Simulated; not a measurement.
# SmCu5GdAu3H, PBE: a self-consistent calculation at fixed positions

Program: an electronic-structure code (development build), plane waves with its own PAW datasets. The cell is a stack of two films. It was generated, and needn't be a real material.

## Input

Lengths are in Å, energies in eV and positions fractional. Keys for the starting density, mixing and convergence are left out.

```yaml
crystal:
  lattice:
    - [4.83021, -0.054783, 0.046641]
    - [-0.049121, 4.379054, 0.047579]
    - [0.092088, 0.104769, 9.575246]
  atoms:
    - { symbol: Sm, position: [0.879846, 0.039502, 0.416284] }
    - { symbol: Cu, position: [0.865711, 0.05491, 0.080426] }
    - { symbol: Cu, position: [0.36879, 0.038924, 0.240484] }
    - { symbol: Cu, position: [0.124343, 0.55283, 0.152223] }
    - { symbol: Cu, position: [0.635355, 0.536124, 0.164185] }
    - { symbol: Cu, position: [0.373429, 0.539321, 0.416167] }
    - { symbol: Gd, position: [0.21647, 0.452907, 0.840299] }
    - { symbol: Au, position: [0.685568, 0.955345, 0.832756] }
    - { symbol: Au, position: [0.220261, 0.967719, 0.617397] }
    - { symbol: Au, position: [0.712193, 0.462062, 0.593104] }
    - { symbol: H, position: [0.704754, 0.964503, 0.605751] }
kpoints:
  mp_grid: { grid: [4, 4, 2], shift: [0.5, 0.0, 0.0] }
magnetization:
  spin_polarized: false
scf:
  occupations: { method: fermi_dirac }
  lower_state_search: "off"
hamiltonian:
  pseudopotentials: { kind: paw }
  xc: pbe
basis:
  ecutwfc: 420
```

## Result

- Free energy: -90154.6965 eV per cell, -8195.8815 eV per atom (its zero depends on the PAW datasets)
- Energy extrapolated to zero smearing: -90153.8141 eV per cell
- Valence electrons: 187
- k-points at the start of the run: 16
- Spin: not polarised

Electrons near each atom are the smooth valence density's integral over a sphere (radii in Å: Sm 1.40, Cu 1.40, Gd 1.40, Au 1.40, H 0.66). The spheres may overlap, only waves up to 11 Å⁻¹ are summed, and the values aren't ionic charges.

| Atom | Electrons |
|---|---|
| Sm 1 | 13.90 |
| Cu 2 | 18.45 |
| Cu 3 | 18.44 |
| Cu 4 | 18.55 |
| Cu 5 | 18.53 |
| Cu 6 | 18.47 |
| Gd 7 | 15.75 |
| Au 8 | 17.80 |
| Au 9 | 17.91 |
| Au 10 | 17.93 |
| H 11 | 0.61 |

Long-wave Fourier components of the smooth valence density, as its integral over the cell times exp(-iG·r), in electrons:

| h k l | d, Å | Re | Im |
|---|---|---|---|
| 0 0 1 | 9.572 | -2.58 | -22.4 |
| 1 0 0 | 4.829 | -6.61 | -1.53 |
| 0 0 2 | 4.786 | -13.1 | -26.6 |
| 0 1 0 | 4.377 | -2.53 | 0.61 |
| 1 0 1 | 4.346 | 6.07 | 15.5 |
| 1 0 -1 | 4.277 | 19.0 | 6.75 |
| 0 1 1 | 4.015 | 3.70 | 8.74 |
| 0 1 -1 | 3.948 | 1.63 | -10.1 |
| 1 0 2 | 3.433 | 27.3 | 2.38 |
| 1 0 -2 | 3.366 | 3.88 | 29.7 |
| 1 -1 0 | 3.281 | 8.82 | 18.7 |
| 0 1 2 | 3.266 | -1.42 | 3.90 |
| 1 1 0 | 3.207 | 18.8 | 8.91 |
| 0 1 -2 | 3.195 | -4.39 | -9.49 |

This state isn't known to be the ground state.
